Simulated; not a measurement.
# Ru4Er4Zn4, PBE: a self-consistent calculation at fixed positions

Program: an electronic-structure code (development build), plane waves with its own PAW datasets. The cell is a known structure type with other elements put in, at an estimated volume. It was generated, and needn't be a real material.

## Input

Lengths are in Å, energies in eV and positions fractional. Keys for the starting density, mixing and convergence are left out.

```yaml
crystal:
  lattice:
    - [6.827897, 0.0, 0.0]
    - [0.0, 4.25621, 0.0]
    - [0.0, 0.0, 7.140666]
  atoms:
    - { symbol: Ru, position: [0.34547, 0.25, 0.43771] }
    - { symbol: Ru, position: [0.15453, 0.75, 0.93771] }
    - { symbol: Ru, position: [0.84547, 0.25, 0.06229] }
    - { symbol: Ru, position: [0.65453, 0.75, 0.56229] }
    - { symbol: Er, position: [0.00745, 0.25, 0.6919] }
    - { symbol: Er, position: [0.49255, 0.75, 0.1919] }
    - { symbol: Er, position: [0.50745, 0.25, 0.8081] }
    - { symbol: Er, position: [0.99255, 0.75, 0.3081] }
    - { symbol: Zn, position: [0.20722, 0.25, 0.10653] }
    - { symbol: Zn, position: [0.29278, 0.75, 0.60653] }
    - { symbol: Zn, position: [0.70722, 0.25, 0.39347] }
    - { symbol: Zn, position: [0.79278, 0.75, 0.89347] }
kpoints:
  mp_grid: { grid: [3, 4, 3], shift: [0.5, 0.5, 0.5] }
magnetization:
  spin_polarized: false
scf:
  occupations: { method: gaussian, width: 0.18 }
  lower_state_search: "off"
hamiltonian:
  pseudopotentials: { kind: paw }
  xc: pbe
basis:
  ecutwfc: 420
```

## Result

- Free energy: -85136.0036 eV per cell, -7094.6670 eV per atom (its zero depends on the PAW datasets)
- Energy extrapolated to zero smearing: -85135.3397 eV per cell
- Valence electrons: 200
- k-points at the start of the run: 8
- Spin: not polarised

Electrons near each atom are the smooth valence density's integral over a sphere (radii in Å: Ru 1.40, Er 1.40, Zn 1.40). The spheres may overlap, only waves up to 11 Å⁻¹ are summed, and the values aren't ionic charges.

| Atom | Electrons |
|---|---|
| Ru 1 | 15.29 |
| Ru 2 | 15.29 |
| Ru 3 | 15.29 |
| Ru 4 | 15.29 |
| Er 5 | 20.14 |
| Er 6 | 20.14 |
| Er 7 | 20.14 |
| Er 8 | 20.14 |
| Zn 9 | 11.79 |
| Zn 10 | 11.79 |
| Zn 11 | 11.79 |
| Zn 12 | 11.79 |

Long-wave Fourier components of the smooth valence density, as its integral over the cell times exp(-iG·r), in electrons:

| h k l | d, Å | Re | Im |
|---|---|---|---|
| 1 0 1 | 4.935 | 9.91 | 0.00 |
| 1 0 -1 | 4.935 | 9.91 | 0.00 |
| 0 1 1 | 3.656 | 20.5 | 0.00 |
| 0 1 -1 | 3.656 | -20.5 | 0.00 |
| 0 0 2 | 3.570 | -7.93 | 0.00 |
| 2 0 0 | 3.414 | 15.8 | 0.00 |
| 1 1 1 | 3.223 | 6.02 | 0.00 |
| 1 1 -1 | 3.223 | 6.02 | 0.00 |
| 1 -1 1 | 3.223 | -6.02 | 0.00 |
| 1 -1 -1 | 3.223 | -6.02 | 0.00 |
| 1 0 2 | 3.164 | -10.8 | 0.00 |
| 1 0 -2 | 3.164 | 10.8 | 0.00 |
| 2 0 1 | 3.080 | 8.37 | 0.00 |
| 2 0 -1 | 3.080 | -8.37 | 0.00 |

This state isn't known to be the ground state.
